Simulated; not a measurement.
# CuBr, r2SCAN with spin-orbit coupling: a self-consistent calculation at fixed positions

Program: an electronic-structure code (development build), plane waves with its own PAW datasets. The cell is a known structure type with other elements put in, at an estimated volume. It was generated, and needn't be a real material.

## Input

Lengths are in Å, energies in eV and positions fractional. Keys for the starting density, mixing and convergence are left out.

```yaml
crystal:
  lattice:
    - [0.0, 2.740004, 2.740004]
    - [2.740004, 0.0, 2.740004]
    - [2.740004, 2.740004, 0.0]
  atoms:
    - { symbol: Cu, position: [0.5, 0.5, 0.5] }
    - { symbol: Br, position: [0.0, 0.0, 0.0] }
kpoints:
  mp_grid: { grid: [6, 6, 6], shift: [0.0, 0.0, 0.0] }
magnetization:
  noncollinear: true
  spin_orbit: true
scf:
  occupations: { method: fermi_dirac, width: 0.0499 }
hamiltonian:
  pseudopotentials: { kind: paw_fr }
  xc: r2scan
basis:
  ecutwfc: 500
```

## Result

- Free energy: -9419.2970 eV per cell, -4709.6485 eV per atom (its zero depends on the PAW datasets)
- Energy extrapolated to zero smearing: -9419.2970 eV per cell
- Valence electrons: 26
- k-points at the start of the run: 16
- Spin: spinor wavefunctions, with every site's spin moment under 0.01 μB

Electrons near each atom are the smooth valence density's integral over a sphere (radii in Å: Cu 1.40, Br 1.40). The spheres may overlap, only waves up to 11 Å⁻¹ are summed, and the values aren't ionic charges.

| Atom | Electrons |
|---|---|
| Cu 1 | 18.16 |
| Br 2 | 6.10 |

Long-wave Fourier components of the smooth valence density, as the integral over the cell of the density times exp(-iG·r), in electrons:

| h k l | d, Å | Re | Im |
|---|---|---|---|
| 0 0 1 | 3.164 | -11.8 | 0.00 |
| 0 1 0 | 3.164 | -11.8 | 0.00 |
| 1 0 0 | 3.164 | -11.8 | 0.00 |
| 1 1 1 | 3.164 | -11.8 | 0.00 |
| 0 1 1 | 2.740 | 16.4 | 0.00 |
| 1 0 1 | 2.740 | 16.4 | 0.00 |
| 1 1 0 | 2.740 | 16.4 | 0.00 |
| 0 1 -1 | 1.938 | 11.9 | 0.00 |
| 1 0 -1 | 1.938 | 11.9 | 0.00 |
| 1 1 2 | 1.938 | 11.9 | 0.00 |
| 1 2 1 | 1.938 | 11.9 | 0.00 |
| 1 -1 0 | 1.938 | 11.9 | 0.00 |
| 2 1 1 | 1.938 | 11.9 | 0.00 |
| 0 1 2 | 1.652 | -9.69 | 0.00 |

This state isn't known to be the ground state.
